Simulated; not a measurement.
# Mn2La2Bi4, r2SCAN: a self-consistent calculation at fixed positions

Program: an electronic-structure code (development build), plane waves with its own PAW datasets. The cell is a known structure type with other elements put in, then strained and with its atoms displaced. It was generated, and needn't be a real material.

## Input

Lengths are in Å, energies in eV and positions fractional. Keys for the starting density, mixing and convergence are left out.

```yaml
crystal:
  lattice:
    - [-0.044564, 4.737409, -0.081236]
    - [4.728641, -0.044564, 0.013219]
    - [2.308659, 2.551552, -11.898443]
  atoms:
    - { symbol: Mn, position: [0.860021, 0.155902, 0.481738] }
    - { symbol: Mn, position: [0.212908, 0.765989, 0.510846] }
    - { symbol: La, position: [0.206294, 0.154604, 0.778784] }
    - { symbol: La, position: [0.894778, 0.951989, 0.227774] }
    - { symbol: Bi, position: [0.301414, 0.345113, 0.369667] }
    - { symbol: Bi, position: [0.583993, 0.674038, 0.625837] }
    - { symbol: Bi, position: [0.50301, 0.024376, 0.004129] }
    - { symbol: Bi, position: [0.975025, 0.55065, 0.020846] }
kpoints:
  mp_grid: { grid: [4, 4, 2], shift: [0.0, 0.5, 0.5] }
magnetization:
  spin_polarized: false
scf:
  occupations: { method: fermi_dirac }
  lower_state_search: "off"
hamiltonian:
  pseudopotentials: { kind: paw }
  xc: r2scan
basis:
  ecutwfc: 500
```

## Result

- Free energy: -69979.1613 eV per cell, -8747.3952 eV per atom (its zero depends on the PAW datasets)
- Energy extrapolated to zero smearing: -69979.0012 eV per cell
- Valence electrons: 112
- k-points at the start of the run: 16
- Spin: not polarised

Electrons near each atom are the smooth valence density's integral over a sphere (radii in Å: Mn 1.40, La 1.40, Bi 1.40). The spheres may overlap, only waves up to 11 Å⁻¹ are summed, and the values aren't ionic charges.

| Atom | Electrons |
|---|---|
| Mn 1 | 14.44 |
| Mn 2 | 14.27 |
| La 3 | 8.09 |
| La 4 | 8.08 |
| Bi 5 | 13.05 |
| Bi 6 | 13.04 |
| Bi 7 | 12.87 |
| Bi 8 | 12.87 |

Long-wave Fourier components of the smooth valence density, as its integral over the cell times exp(-iG·r), in electrons:

| h k l | d, Å | Re | Im |
|---|---|---|---|
| 0 0 1 | 11.859 | -17.2 | -3.27 |
| 0 0 2 | 5.929 | 34.9 | -2.06 |
| 1 0 1 | 4.674 | 0.01 | -2.49 |
| 0 1 0 | 4.641 | 7.51 | 1.02 |
| 0 1 1 | 4.632 | -6.48 | -3.15 |
| 1 0 0 | 4.613 | 4.76 | -7.94 |
| 1 0 2 | 4.125 | 19.1 | 5.82 |
| 0 1 -1 | 4.067 | 9.09 | -0.46 |
| 0 1 2 | 4.049 | 25.1 | 9.07 |
| 1 0 -1 | 4.002 | -1.78 | 15.5 |
| 0 0 3 | 3.953 | 6.29 | -5.31 |
| 1 0 3 | 3.410 | -29.5 | -3.96 |
| 1 -1 0 | 3.377 | -5.28 | 9.15 |
| 0 1 -2 | 3.357 | -19.6 | 4.14 |

This state isn't known to be the ground state.
